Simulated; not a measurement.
# Nb2N2, PBE0: a self-consistent calculation at fixed positions

Program: an electronic-structure code (development build), plane waves with its own PAW datasets. The cell matches entry 9008874 of the Crystallography Open Database, at 0.964 times its volume per atom.

## Input

Lengths are in Å, energies in eV and positions fractional. Keys for the starting density, mixing and convergence are left out.

```yaml
crystal:
  lattice:
    - [2.98055194, 0.0, 0.0]
    - [-1.49027597, 2.58123504, 0.0]
    - [0.0, 0.0, 5.51258861]
  atoms:
    - { symbol: Nb, position: [0.33333, 0.66667, 0.0], spin: 1.0 }
    - { symbol: Nb, position: [0.66666, 0.33333, 0.5], spin: 1.0 }
    - { symbol: "N", position: [0.33333, 0.66667, 0.385], spin: 0.0 }
    - { symbol: "N", position: [0.66666, 0.33333, 0.885], spin: 0.0 }
kpoints:
  mp_grid: { grid: [7, 7, 3], shift: [0, 0, 0] }
magnetization:
  spin_polarized: true
scf:
  occupations: { method: fermi_dirac }
hamiltonian:
  pseudopotentials: { kind: paw }
  xc: pbe0
basis:
  ecutwfc: 420
```

## Result

- Free energy: -9874.5310 eV per cell, -2468.6327 eV per atom (its zero depends on the PAW datasets)
- Energy extrapolated to zero smearing: -9874.5232 eV per cell
- Valence electrons: 36
- k-points at the start of the run: 16
- Spin: collinear
- Total spin moment of the cell: about -0.1 μB

Electrons near each atom are the smooth valence density's integral over a sphere (radii in Å: Nb 1.40, N 1.02). The spheres may overlap, only waves up to 11 Å⁻¹ are summed, and the values aren't ionic charges. The spin moments are the program's own, from other spheres that don't overlap.

| Atom | Electrons | Spin moment, μB |
|---|---|---|
| Nb 1 | 12.88 | -0.01 |
| Nb 2 | 12.88 | -0.01 |
| N 3 | 5.63 | -0.01 |
| N 4 | 5.63 | -0.01 |

Long-wave Fourier components of the smooth valence density, as its integral over the cell times exp(-iG·r), in electrons:

| h k l | d, Å | Re | Im |
|---|---|---|---|
| 0 0 2 | 2.756 | 13.2 | 6.36 |
| 0 1 0 | 2.581 | -8.68 | 0.00 |
| 1 0 0 | 2.581 | -8.68 | 0.00 |
| 1 -1 0 | 2.581 | -8.68 | 0.00 |
| 0 1 1 | 2.338 | 3.10 | 4.97 |
| 0 1 -1 | 2.338 | -3.10 | 4.97 |
| 1 0 1 | 2.338 | -3.10 | -4.97 |
| 1 0 -1 | 2.338 | 3.10 | -4.97 |
| 1 -1 1 | 2.338 | 3.10 | 4.97 |
| 1 -1 -1 | 2.338 | -3.10 | 4.97 |
| 0 1 2 | 1.884 | -3.58 | -1.94 |
| 0 1 -2 | 1.884 | -3.58 | 1.94 |
| 1 0 2 | 1.884 | -3.58 | -1.94 |
| 1 0 -2 | 1.884 | -3.58 | 1.94 |

This state isn't known to be the ground state.
